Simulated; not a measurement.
# CdSnNa2S4, PBE: a self-consistent calculation at fixed positions

Program: an electronic-structure code (development build), plane waves with its own PAW datasets. The cell is strained, with displaced atoms. It was generated, and needn't be a real material.

## Input

Lengths are in Å, energies in eV and positions fractional. Keys for the starting density, mixing and convergence are left out.

```yaml
crystal:
  lattice:
    - [4.629066, 4.701274, -0.010401]
    - [4.622448, -4.694753, -0.028565]
    - [4.652463, -0.00575, -4.657587]
  atoms:
    - { symbol: Cd, position: [0.033689, 0.026903, 0.484923] }
    - { symbol: Sn, position: [0.214065, 0.728499, 0.02773] }
    - { symbol: Na, position: [0.811502, 0.208685, 0.998829] }
    - { symbol: Na, position: [0.540908, 0.462889, 0.534267] }
    - { symbol: S, position: [0.602726, 0.839162, 0.004506] }
    - { symbol: S, position: [0.16395, 0.364772, 0.011209] }
    - { symbol: S, position: [0.31537, 0.07401, 0.570633] }
    - { symbol: S, position: [0.890344, 0.621633, 0.513848] }
kpoints:
  mp_grid: { grid: [4, 4, 4], shift: [0.0, 0.5, 0.0] }
magnetization:
  spin_polarized: false
scf:
  occupations: { method: fermi_dirac }
  lower_state_search: "off"
hamiltonian:
  pseudopotentials: { kind: paw }
  xc: pbe
basis:
  ecutwfc: 420
```

## Result

- Free energy: -20865.0611 eV per cell, -2608.1326 eV per atom (its zero depends on the PAW datasets)
- Energy extrapolated to zero smearing: -20865.0611 eV per cell
- Valence electrons: 76
- k-points at the start of the run: 32
- Spin: not polarised

Electrons near each atom are the smooth valence density's integral over a sphere (radii in Å: Cd 1.40, Sn 1.40, Na 1.40, S 1.32). The spheres may overlap, only waves up to 11 Å⁻¹ are summed, and the values aren't ionic charges.

| Atom | Electrons |
|---|---|
| Cd 1 | 18.90 |
| Sn 2 | 12.23 |
| Na 3 | 8.29 |
| Na 4 | 8.42 |
| S 5 | 5.24 |
| S 6 | 5.40 |
| S 7 | 5.46 |
| S 8 | 5.30 |

Long-wave Fourier components of the smooth valence density, as the integral over the cell of the density times exp(-iG·r), in electrons:

| h k l | d, Å | Re | Im |
|---|---|---|---|
| 0 1 1 | 5.396 | -7.30 | 5.89 |
| 1 0 1 | 5.387 | -8.61 | -6.36 |
| 1 0 0 | 5.365 | 15.1 | -7.84 |
| 0 1 0 | 5.346 | 10.0 | 0.49 |
| 1 -1 0 | 4.698 | 8.00 | -0.79 |
| 0 0 1 | 4.638 | -5.48 | 0.14 |
| 1 1 1 | 4.626 | -5.19 | 7.54 |
| 1 -1 -1 | 3.307 | -35.2 | 17.7 |
| 2 0 1 | 3.298 | -32.7 | 0.05 |
| 1 -1 1 | 3.294 | -30.4 | 20.4 |
| 0 2 1 | 3.294 | -37.0 | 9.43 |
| 1 1 2 | 3.292 | 23.7 | -5.00 |
| 1 1 0 | 3.259 | 23.6 | -5.54 |
| 1 -2 -1 | 2.830 | -13.8 | -0.45 |

This state isn't known to be the ground state.
